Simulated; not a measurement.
# Ba3NiHg2O9, r2SCAN: a self-consistent calculation at fixed positions

Program: an electronic-structure code (development build), plane waves with its own PAW datasets. The cell is a known structure type with other elements put in, then strained and with its atoms displaced. It was generated, and needn't be a real material.

## Input

Lengths are in Å, energies in eV and positions fractional. Keys for the starting density, mixing and convergence are left out.

```yaml
crystal:
  lattice:
    - [5.878325, -0.080605, -0.100173]
    - [-3.008964, 5.141645, -0.015516]
    - [-0.123143, -0.093122, 7.406789]
  atoms:
    - { symbol: Ba, position: [0.340704, 0.665619, 0.658995] }
    - { symbol: Ba, position: [0.673647, 0.340077, 0.333389] }
    - { symbol: Ba, position: [0.989952, 0.004843, 0.998231] }
    - { symbol: Ni, position: [0.993607, 8.5e-05, 0.50802] }
    - { symbol: Hg, position: [0.329511, 0.668113, 0.175494] }
    - { symbol: Hg, position: [0.667662, 0.319632, 0.830475] }
    - { symbol: O, position: [0.520133, 0.023111, 0.009037] }
    - { symbol: O, position: [0.999123, 0.499496, 0.994603] }
    - { symbol: O, position: [0.49999, 0.498374, 0.006159] }
    - { symbol: O, position: [0.18108, 0.350664, 0.323045] }
    - { symbol: O, position: [0.658631, 0.824074, 0.335271] }
    - { symbol: O, position: [0.160526, 0.814431, 0.334416] }
    - { symbol: O, position: [0.343161, 0.167137, 0.676122] }
    - { symbol: O, position: [0.83235, 0.665419, 0.675974] }
    - { symbol: O, position: [0.831244, 0.169946, 0.670714] }
kpoints:
  mp_grid: { grid: [4, 4, 3], shift: [0.5, 0.5, 0.5] }
magnetization:
  spin_polarized: false
scf:
  occupations: { method: cold, width: 0.0739 }
  lower_state_search: "off"
hamiltonian:
  pseudopotentials: { kind: paw }
  xc: r2scan
basis:
  ecutwfc: 500
```

## Result

- Free energy: -56506.1184 eV per cell, -3767.0746 eV per atom (its zero depends on the PAW datasets)
- Energy extrapolated to zero smearing: -56506.1225 eV per cell
- Valence electrons: 142
- k-points at the start of the run: 24
- Spin: not polarised

Electrons near each atom are the smooth valence density's integral over a sphere (radii in Å: Ba 1.40, Ni 1.38, Hg 1.40, O 0.95). The spheres may overlap, only waves up to 11 Å⁻¹ are summed, and the values aren't ionic charges.

| Atom | Electrons |
|---|---|
| Ba 1 | 7.34 |
| Ba 2 | 7.35 |
| Ba 3 | 7.35 |
| Ni 4 | 17.21 |
| Hg 5 | 19.06 |
| Hg 6 | 19.12 |
| O 7 | 5.61 |
| O 8 | 5.65 |
| O 9 | 5.56 |
| O 10 | 5.60 |
| O 11 | 5.61 |
| O 12 | 5.59 |
| O 13 | 5.63 |
| O 14 | 5.55 |
| O 15 | 5.61 |

Long-wave Fourier components of the smooth valence density, as its integral over the cell times exp(-iG·r), in electrons:

| h k l | d, Å | Re | Im |
|---|---|---|---|
| 0 0 1 | 7.402 | 0.70 | 0.34 |
| 1 -1 0 | 5.153 | -2.92 | 1.79 |
| 0 1 0 | 5.099 | -1.03 | -0.84 |
| 1 0 0 | 5.029 | -0.94 | 1.89 |
| 1 -1 -1 | 4.263 | -44.7 | -1.41 |
| 0 1 -1 | 4.251 | -44.8 | -5.69 |
| 1 0 -1 | 4.244 | 2.96 | -0.48 |
| 1 -1 1 | 4.196 | 0.80 | -0.32 |
| 0 1 1 | 4.149 | 3.67 | 0.28 |
| 1 0 1 | 4.081 | -44.5 | 1.85 |
| 0 0 2 | 3.701 | -2.69 | -1.08 |
| 1 0 -2 | 3.043 | 35.0 | 2.46 |
| 0 1 -2 | 3.033 | 3.19 | 1.29 |
| 1 -1 -2 | 3.030 | 3.05 | 2.53 |

This state isn't known to be the ground state.
